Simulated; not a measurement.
# HoN, PBE: a self-consistent calculation at fixed positions

Program: an electronic-structure code (development build), plane waves with its own PAW datasets. The cell is a known structure type with other elements put in, then strained and with its atoms displaced. It was generated, and needn't be a real material.

## Input

Lengths are in Å, energies in eV and positions fractional. Keys for the starting density, mixing and convergence are left out.

```yaml
crystal:
  lattice:
    - [-0.01622, 2.565523, 2.453372]
    - [2.380963, 0.01107, 2.426082]
    - [2.386364, 2.543634, 0.005669]
  atoms:
    - { symbol: Ho, position: [0.097927, 0.98649, 0.9805] }
    - { symbol: "N", position: [0.498167, 0.438862, 0.489126] }
kpoints:
  mp_grid: { grid: [6, 6, 6], shift: [0.0, 0.5, 0.5] }
magnetization:
  spin_polarized: false
scf:
  occupations: { method: fermi_dirac }
  lower_state_search: "off"
hamiltonian:
  pseudopotentials: { kind: paw }
  xc: pbe
basis:
  ecutwfc: 420
```

## Result

- Free energy: -11703.3021 eV per cell, -5851.6511 eV per atom (its zero depends on the PAW datasets)
- Energy extrapolated to zero smearing: -11703.0166 eV per cell
- Valence electrons: 26
- k-points at the start of the run: 108
- Spin: not polarised

Electrons near each atom are the smooth valence density's integral over a sphere (radii in Å: Ho 1.40, N 1.02). The spheres may overlap, only waves up to 11 Å⁻¹ are summed, and the values aren't ionic charges.

| Atom | Electrons |
|---|---|
| Ho 1 | 19.20 |
| N 2 | 4.84 |

Long-wave Fourier components of the smooth valence density, as its integral over the cell times exp(-iG·r), in electrons:

| h k l | d, Å | Re | Im |
|---|---|---|---|
| 1 0 0 | 2.862 | 7.36 | -7.63 |
| 1 1 1 | 2.836 | 9.01 | -6.69 |
| 0 0 1 | 2.829 | 9.60 | 1.36 |
| 0 1 0 | 2.820 | 9.87 | -0.14 |
| 1 0 1 | 2.549 | 13.6 | -5.41 |
| 1 1 0 | 2.437 | 12.5 | -4.67 |
| 0 1 1 | 2.392 | 13.5 | 3.54 |
| 2 1 1 | 1.773 | 5.52 | -6.02 |
| 0 1 -1 | 1.750 | 9.19 | 0.21 |
| 1 -1 0 | 1.748 | 7.34 | -5.56 |
| 1 1 2 | 1.740 | 8.69 | -1.40 |
| 1 0 -1 | 1.714 | 7.00 | -5.12 |
| 1 2 1 | 1.699 | 7.95 | -1.27 |
| 2 0 1 | 1.530 | 1.72 | -5.67 |

This state isn't known to be the ground state.
